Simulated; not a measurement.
# Na2Mn4O8, PBE: a self-consistent calculation at fixed positions

Program: an electronic-structure code (development build), plane waves with its own PAW datasets. The cell is disordered. It was generated, and needn't be a real material.

## Input

Lengths are in Å, energies in eV and positions fractional. Keys for the starting density, mixing and convergence are left out.

```yaml
crystal:
  lattice:
    - [4.975372, -0.426066, 0.27517]
    - [-0.06799, 5.846849, -1.087505]
    - [0.562897, 0.7475, 5.868761]
  atoms:
    - { symbol: Na, position: [0.823909, 0.278153, 0.792066] }
    - { symbol: Na, position: [0.619564, 0.759495, 0.906036] }
    - { symbol: Mn, position: [0.810946, 0.194473, 0.267714] }
    - { symbol: Mn, position: [0.504975, 0.805314, 0.391891] }
    - { symbol: Mn, position: [0.320308, 0.409218, 0.189893] }
    - { symbol: Mn, position: [0.997829, 0.892566, 0.517928] }
    - { symbol: O, position: [0.302761, 0.128434, 0.758171] }
    - { symbol: O, position: [0.888019, 0.543505, 0.108427] }
    - { symbol: O, position: [0.170023, 0.840398, 0.848171] }
    - { symbol: O, position: [0.788893, 0.546596, 0.415139] }
    - { symbol: O, position: [0.429476, 0.429486, 0.693942] }
    - { symbol: O, position: [0.18333, 0.551749, 0.88946] }
    - { symbol: O, position: [0.406684, 0.214889, 0.478958] }
    - { symbol: O, position: [0.994015, 0.880714, 0.122706] }
  symmetry: { detect: false, time_reversal: true }
kpoints:
  mp_grid: { grid: [4, 3, 3], shift: [0.5, 0.5, 0.5] }
magnetization:
  spin_polarized: true
scf:
  occupations: { method: fermi_dirac }
  lower_state_search: "off"
hamiltonian:
  pseudopotentials: { kind: paw }
  xc: pbe
basis:
  ecutwfc: 420
```

## Result

- Free energy: -23082.4149 eV per cell, -1648.7439 eV per atom (its zero depends on the PAW datasets)
- Energy extrapolated to zero smearing: -23082.2899 eV per cell
- Valence electrons: 126
- k-points at the start of the run: 18
- Spin: collinear
- Total spin moment of the cell: about 0.4 μB

Electrons near each atom are the smooth valence density's integral over a sphere (radii in Å: Na 1.40, Mn 1.40, O 0.95). The spheres may overlap, only waves up to 11 Å⁻¹ are summed, and the values aren't ionic charges. The spin moments are the program's own, from other spheres that don't overlap.

| Atom | Electrons | Spin moment, μB |
|---|---|---|
| Na 1 | 8.37 | 0.00 |
| Na 2 | 8.43 | 0.00 |
| Mn 3 | 14.14 | -3.46 |
| Mn 4 | 14.00 | -3.67 |
| Mn 5 | 13.88 | 3.73 |
| Mn 6 | 14.03 | 3.65 |
| O 7 | 5.40 | 0.14 |
| O 8 | 5.43 | 0.07 |
| O 9 | 5.41 | -0.03 |
| O 10 | 5.46 | -0.03 |
| O 11 | 5.41 | 0.08 |
| O 12 | 5.45 | -0.01 |
| O 13 | 5.46 | 0.02 |
| O 14 | 5.42 | -0.02 |

Long-wave Fourier components of the smooth valence density, as the integral over the cell of the density times exp(-iG·r), in electrons:

| h k l | d, Å | Re | Im |
|---|---|---|---|
| 0 1 0 | 5.909 | -1.43 | 2.79 |
| 0 0 1 | 5.880 | -7.60 | -12.4 |
| 1 0 0 | 4.929 | 1.61 | 2.18 |
| 0 1 -1 | 4.263 | -11.7 | -5.63 |
| 0 1 1 | 4.079 | -18.4 | 2.11 |
| 1 0 1 | 4.052 | 15.3 | -3.55 |
| 1 -1 0 | 3.983 | 9.11 | 3.60 |
| 1 1 0 | 3.614 | 11.1 | 5.03 |
| 1 0 -1 | 3.553 | -3.75 | -4.45 |
| 1 -1 1 | 3.530 | 6.94 | 8.24 |
| 1 1 1 | 3.181 | 0.48 | 3.28 |
| 1 -1 -1 | 3.106 | -18.1 | 7.73 |
| 1 1 -1 | 2.987 | -8.61 | 2.21 |
| 0 2 0 | 2.954 | -13.9 | 20.4 |

This state isn't known to be the ground state.
